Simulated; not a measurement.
# Sc2Au2Si2, HSE06: a self-consistent calculation at fixed positions

Program: an electronic-structure code (development build), plane waves with its own PAW datasets. The cell is strained, with displaced atoms. It was generated, and needn't be a real material.

## Input

Lengths are in Å, energies in eV and positions fractional. Keys for the starting density, mixing and convergence are left out.

```yaml
crystal:
  lattice:
    - [4.045399, 0.031669, -0.018575]
    - [-1.995273, 3.588183, -0.043197]
    - [-0.030002, -0.097884, 6.615119]
  atoms:
    - { symbol: Sc, position: [0.013483, 0.019939, 0.488896] }
    - { symbol: Au, position: [0.680809, 0.335031, 0.220542] }
    - { symbol: Au, position: [0.653158, 0.331239, 0.78827] }
    - { symbol: Sc, position: [0.005894, 0.005201, 0.997841] }
    - { symbol: Si, position: [0.34389, 0.670741, 0.298134] }
    - { symbol: Si, position: [0.33756, 0.675068, 0.705469] }
kpoints:
  mp_grid: { grid: [3, 3, 2], shift: [0, 0, 0] }
magnetization:
  spin_polarized: false
scf:
  occupations: { method: fermi_dirac }
hamiltonian:
  pseudopotentials: { kind: paw }
  xc: hse06
basis:
  ecutwfc: 420
```

## Result

The hybrid ran on the mesh above. Its free energy and density were then corrected to a 5×5×3 mesh, by adding the change that a PBE run showed between the two meshes.

- Free energy: -31853.2411 eV per cell, -5308.8735 eV per atom (its zero depends on the PAW datasets)
- Valence electrons: 68
- k-points at the start of the run: 10
- Spin: not polarised

Electrons near each atom are the smooth valence density's integral over a sphere (radii in Å: Sc 1.40, Au 1.40, Si 1.40). The spheres may overlap, only waves up to 11 Å⁻¹ are summed, and the values aren't ionic charges.

| Atom | Electrons |
|---|---|
| Sc 1 | 9.71 |
| Au 2 | 18.35 |
| Au 3 | 18.33 |
| Sc 4 | 9.66 |
| Si 5 | 3.83 |
| Si 6 | 3.78 |

Long-wave Fourier components of the smooth valence density, as the integral over the cell of the density times exp(-iG·r), in electrons:

| h k l | d, Å | Re | Im |
|---|---|---|---|
| 0 0 1 | 6.613 | 5.42 | -0.71 |
| 0 1 0 | 3.603 | -0.57 | -21.6 |
| 1 0 0 | 3.550 | -0.69 | 19.5 |
| 1 -1 0 | 3.504 | -0.62 | -19.8 |
| 0 0 2 | 3.306 | -11.8 | 2.50 |
| 0 1 -1 | 3.203 | -2.14 | -4.58 |
| 1 0 -1 | 3.157 | -3.37 | 7.45 |
| 0 1 1 | 3.125 | -2.21 | -4.51 |
| 1 -1 1 | 3.105 | -1.32 | -4.15 |
| 1 0 1 | 3.099 | -1.02 | 3.24 |
| 1 -1 -1 | 3.088 | -2.97 | -6.45 |
| 0 1 -2 | 2.472 | 18.4 | 13.0 |
| 1 0 -2 | 2.447 | 19.5 | -14.5 |
| 1 -1 2 | 2.413 | 19.9 | 14.9 |

This state isn't known to be the ground state.
